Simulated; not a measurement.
# Sr14Se14, PBE: a self-consistent calculation at fixed positions

Program: an electronic-structure code (development build), plane waves with its own PAW datasets. The cell is a slab in vacuum. It was generated, and needn't be a real material.

## Input

Lengths are in Å, energies in eV and positions fractional. Keys for the starting density, mixing and convergence are left out.

```yaml
crystal:
  lattice:
    - [4.193543, 0.0, 0.0]
    - [1.869944, -3.738572, 0.0]
    - [0.0, 0.0, 63.06432209]
  atoms:
    - { symbol: Sr, position: [0.212816, 0.210295, 0.15889169] }
    - { symbol: Sr, position: [0.497522, 0.633894, 0.21376671] }
    - { symbol: Sr, position: [0.885737, 0.840038, 0.27181898] }
    - { symbol: Sr, position: [0.158295, 0.194422, 0.32431337] }
    - { symbol: Sr, position: [0.574693, 0.445764, 0.37473308] }
    - { symbol: Sr, position: [0.89119, 0.773148, 0.43221661] }
    - { symbol: Sr, position: [0.242815, 0.117659, 0.48913599] }
    - { symbol: Sr, position: [0.526108, 0.477166, 0.54024757] }
    - { symbol: Sr, position: [0.862304, 0.810633, 0.59740951] }
    - { symbol: Sr, position: [0.256543, 0.033727, 0.6480479] }
    - { symbol: Sr, position: [0.528373, 0.442269, 0.70350821] }
    - { symbol: Sr, position: [0.76388, 0.800725, 0.75579402] }
    - { symbol: Sr, position: [0.163943, 0.093781, 0.8089325] }
    - { symbol: Sr, position: [0.541123, 0.39722, 0.86521698] }
    - { symbol: Se, position: [0.599135, 0.606453, 0.13478302] }
    - { symbol: Se, position: [0.945159, 0.896216, 0.18776714] }
    - { symbol: Se, position: [0.255882, 0.205303, 0.23934731] }
    - { symbol: Se, position: [0.542393, 0.586827, 0.29439139] }
    - { symbol: Se, position: [0.93457, 0.848194, 0.35145411] }
    - { symbol: Se, position: [0.206398, 0.168327, 0.39872138] }
    - { symbol: Se, position: [0.571449, 0.478778, 0.45818403] }
    - { symbol: Se, position: [0.805529, 0.829329, 0.50988916] }
    - { symbol: Se, position: [0.2097, 0.147034, 0.5693178] }
    - { symbol: Se, position: [0.485827, 0.438845, 0.62192061] }
    - { symbol: Se, position: [0.909511, 0.741778, 0.67200772] }
    - { symbol: Se, position: [0.168683, 0.10579, 0.72968327] }
    - { symbol: Se, position: [0.483184, 0.426163, 0.78211151] }
    - { symbol: Se, position: [0.902955, 0.75717, 0.83976501] }
kpoints:
  mp_grid: { grid: [5, 5, 1], shift: [0.5, 0.0, 0.0] }
magnetization:
  spin_polarized: false
scf:
  occupations: { method: fermi_dirac, width: 0.0726 }
  lower_state_search: "off"
hamiltonian:
  pseudopotentials: { kind: paw }
  xc: pbe
efield:
  axis: 3
  dipole_correction: true
basis:
  ecutwfc: 420
```

## Result

- Free energy: -126232.0172 eV per cell, -4508.2863 eV per atom (its zero depends on the PAW datasets)
- Energy extrapolated to zero smearing: -126231.9438 eV per cell
- Valence electrons: 364
- k-points at the start of the run: 13
- Spin: not polarised

Electrons near each atom are the smooth valence density's integral over a sphere (radii in Å: Sr 1.40, Se 1.40). The spheres may overlap, only waves up to 11 Å⁻¹ are summed, and the values aren't ionic charges.

| Atom | Electrons |
|---|---|
| Sr 1 | 8.18 |
| Sr 2 | 8.24 |
| Sr 3 | 8.19 |
| Sr 4 | 8.15 |
| Sr 5 | 8.24 |
| Sr 6 | 8.08 |
| Sr 7 | 8.24 |
| Sr 8 | 8.07 |
| Sr 9 | 8.14 |
| Sr 10 | 8.22 |
| Sr 11 | 8.09 |
| Sr 12 | 8.18 |
| Sr 13 | 8.11 |
| Sr 14 | 8.04 |
| Se 15 | 14.90 |
| Se 16 | 15.20 |
| Se 17 | 15.17 |
| Se 18 | 15.28 |
| Se 19 | 15.30 |
| Se 20 | 15.17 |
| Se 21 | 15.17 |
| Se 22 | 15.31 |
| Se 23 | 15.16 |
| Se 24 | 15.29 |
| Se 25 | 15.20 |
| Se 26 | 15.24 |
| Se 27 | 15.22 |
| Se 28 | 15.18 |

Long-wave Fourier components of the smooth valence density, as its integral over the cell times exp(-iG·r), in electrons:

| h k l | d, Å | Re | Im |
|---|---|---|---|
| 0 0 1 | 63.064 | -105 | -2.87 |
| 0 0 2 | 31.532 | -77.4 | -4.84 |
| 0 0 3 | 21.021 | -35.7 | -2.28 |
| 0 0 4 | 15.766 | -7.99 | 0.65 |
| 0 0 5 | 12.613 | 19.8 | 4.57 |
| 0 0 6 | 10.511 | 27.7 | 3.76 |
| 0 0 7 | 9.009 | 8.88 | -1.91 |
| 0 0 8 | 7.883 | 16.8 | 2.44 |
| 0 0 9 | 7.007 | -14.2 | -2.49 |
| 0 0 10 | 6.306 | -15.5 | 2.62 |
| 0 0 11 | 5.733 | -12.1 | -14.9 |
| 0 0 12 | 5.255 | -8.70 | -0.35 |
| 0 0 13 | 4.851 | 5.41 | 11.4 |
| 0 0 14 | 4.505 | 23.8 | -1.93 |

This state isn't known to be the ground state.
